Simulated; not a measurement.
# MnO2H2, LDA with spin-orbit coupling: a self-consistent calculation at fixed positions

Program: an electronic-structure code (development build), plane waves with its own PAW datasets. The cell is a known structure type with other elements put in, at an estimated volume. It was generated, and needn't be a real material.

## Input

Lengths are in Å, energies in eV and positions fractional. Keys for the starting density, mixing and convergence are left out.

```yaml
crystal:
  lattice:
    - [1.5537246, 2.69113981, 0.0]
    - [-3.10745826, 0.0, 0.0]
    - [0.0, 0.0, 4.706091]
  atoms:
    - { symbol: Mn, position: [0.0, 0.0, 0.0], spin: -1.0, spin_axis: [0.0, 0.0, 1.0] }
    - { symbol: O, position: [0.66667, 0.33334, 0.2203] }
    - { symbol: O, position: [0.33333, 0.66666, 0.7797] }
    - { symbol: H, position: [0.66667, 0.33334, 0.413] }
    - { symbol: H, position: [0.33333, 0.66666, 0.587] }
kpoints:
  mp_grid: { grid: [7, 7, 4], shift: [0.0, 0.0, 0.5] }
magnetization:
  noncollinear: true
  spin_orbit: true
scf:
  occupations: { method: fermi_dirac }
hamiltonian:
  pseudopotentials: { kind: paw_fr }
  xc: lda
basis:
  ecutwfc: 420
```

## Result

- Free energy: -4982.6304 eV per cell, -996.5261 eV per atom (its zero depends on the PAW datasets)
- Valence electrons: 29
- Spin: spinor wavefunctions
- Total spin moment of the cell: about (0.0, 0.0, -4.9) μB

Electrons near each atom are the smooth valence density's integral over a sphere (radii in Å: Mn 1.40, O 0.95, H 0.66). The spheres may overlap, only waves up to 11 Å⁻¹ are summed, and the values aren't ionic charges. The spin moments are the program's own, under a smooth weight round each atom that overlaps its neighbours', so an atom can show some of a neighbour's spin and they needn't add up to the total.

| Atom | Electrons | Spin moment (x, y, z), μB |
|---|---|---|
| Mn 1 | 14.71 | 0.00, 0.00, -4.14 |
| O 2 | 5.95 | 0.00, 0.00, -0.55 |
| O 3 | 5.95 | 0.00, 0.00, -0.55 |
| H 4 | 1.22 | 0.00, 0.00, -0.16 |
| H 5 | 1.22 | 0.00, 0.00, -0.16 |

Long-wave Fourier components of the smooth valence density, as its integral over the cell times exp(-iG·r), in electrons:

| h k l | d, Å | Re | Im |
|---|---|---|---|
| 0 0 1 | 4.706 | 13.4 | 0.00 |
| 0 1 0 | 2.691 | 5.08 | 0.00 |
| 1 0 0 | 2.691 | 5.08 | 0.00 |
| 1 -1 0 | 2.691 | 5.08 | 0.00 |
| 0 0 2 | 2.353 | 2.10 | 0.00 |
| 0 1 1 | 2.336 | 1.79 | 0.00 |
| 0 1 -1 | 2.336 | 15.0 | 0.00 |
| 1 0 1 | 2.336 | 15.0 | 0.00 |
| 1 0 -1 | 2.336 | 1.79 | 0.00 |
| 1 -1 1 | 2.336 | 1.79 | 0.00 |
| 1 -1 -1 | 2.336 | 15.0 | 0.00 |
| 0 1 2 | 1.771 | 7.80 | 0.00 |
| 0 1 -2 | 1.771 | 10.1 | 0.00 |
| 1 0 2 | 1.771 | 10.1 | 0.00 |

This state isn't known to be the ground state.
